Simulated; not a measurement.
# Ge4N4O2, r2SCAN: a self-consistent calculation at fixed positions

Program: an electronic-structure code (development build), plane waves with its own PAW datasets. The cell is a slab in vacuum. It was generated, and needn't be a real material.

## Input

Lengths are in Å, energies in eV and positions fractional. Keys for the starting density, mixing and convergence are left out.

```yaml
crystal:
  lattice:
    - [5.438062, 0.0, 0.0]
    - [2.319678, -7.16115, 0.0]
    - [0.0, 0.0, 20.00281429]
  atoms:
    - { symbol: Ge, position: [0.358844, 0.714158, 0.43064117] }
    - { symbol: Ge, position: [0.827417, 0.436862, 0.51192354] }
    - { symbol: Ge, position: [0.168744, 0.042759, 0.55022618] }
    - { symbol: Ge, position: [0.254649, 0.607422, 0.5750598] }
    - { symbol: "N", position: [0.456434, 0.578896, 0.4979432] }
    - { symbol: "N", position: [0.852417, 0.252821, 0.56395344] }
    - { symbol: "N", position: [0.948361, 0.367718, 0.42494021] }
    - { symbol: "N", position: [0.12467, 0.964468, 0.45926061] }
    - { symbol: O, position: [0.420801, 0.130606, 0.53857504] }
    - { symbol: O, position: [0.92416, 0.638512, 0.54268929] }
kpoints:
  mp_grid: { grid: [4, 3, 1], shift: [0.0, 0.0, 0.0] }
magnetization:
  spin_polarized: false
scf:
  occupations: { method: cold, width: 0.028 }
  lower_state_search: "off"
hamiltonian:
  pseudopotentials: { kind: paw }
  xc: r2scan
efield:
  axis: 3
  dipole_correction: true
  amplitude: 0.139
basis:
  ecutwfc: 500
```

## Result

- Free energy: -19871.9146 eV per cell, -1987.1915 eV per atom (its zero depends on the PAW datasets)
- Energy extrapolated to zero smearing: -19871.9144 eV per cell
- Valence electrons: 88
- k-points at the start of the run: 7
- Spin: not polarised

Electrons near each atom are the smooth valence density's integral over a sphere (radii in Å: Ge 1.40, N 1.02, O 0.95). The spheres may overlap, only waves up to 11 Å⁻¹ are summed, and the values aren't ionic charges.

| Atom | Electrons |
|---|---|
| Ge 1 | 13.45 |
| Ge 2 | 14.26 |
| Ge 3 | 13.72 |
| Ge 4 | 13.19 |
| N 5 | 5.16 |
| N 6 | 4.83 |
| N 7 | 4.38 |
| N 8 | 4.53 |
| O 9 | 5.55 |
| O 10 | 5.69 |

Long-wave Fourier components of the smooth valence density, as the integral over the cell of the density times exp(-iG·r), in electrons:

| h k l | d, Å | Re | Im |
|---|---|---|---|
| 0 0 1 | 20.003 | -82.1 | 7.08 |
| 0 0 2 | 10.001 | 65.9 | -13.2 |
| 0 1 0 | 7.161 | -14.7 | 7.10 |
| 0 1 1 | 6.742 | 16.9 | -6.11 |
| 0 1 -1 | 6.742 | 10.2 | -5.78 |
| 0 0 3 | 6.668 | -43.5 | 17.6 |
| 0 1 2 | 5.822 | -16.9 | 2.96 |
| 0 1 -2 | 5.822 | -4.24 | 2.67 |
| 1 0 0 | 5.173 | 9.08 | -20.2 |
| 1 0 1 | 5.009 | -6.42 | 21.4 |
| 1 0 -1 | 5.009 | -10.9 | 14.1 |
| 0 0 4 | 5.001 | 20.0 | -19.9 |
| 1 1 0 | 4.986 | 19.3 | -25.3 |
| 0 1 3 | 4.880 | 15.4 | 1.53 |

This state isn't known to be the ground state.
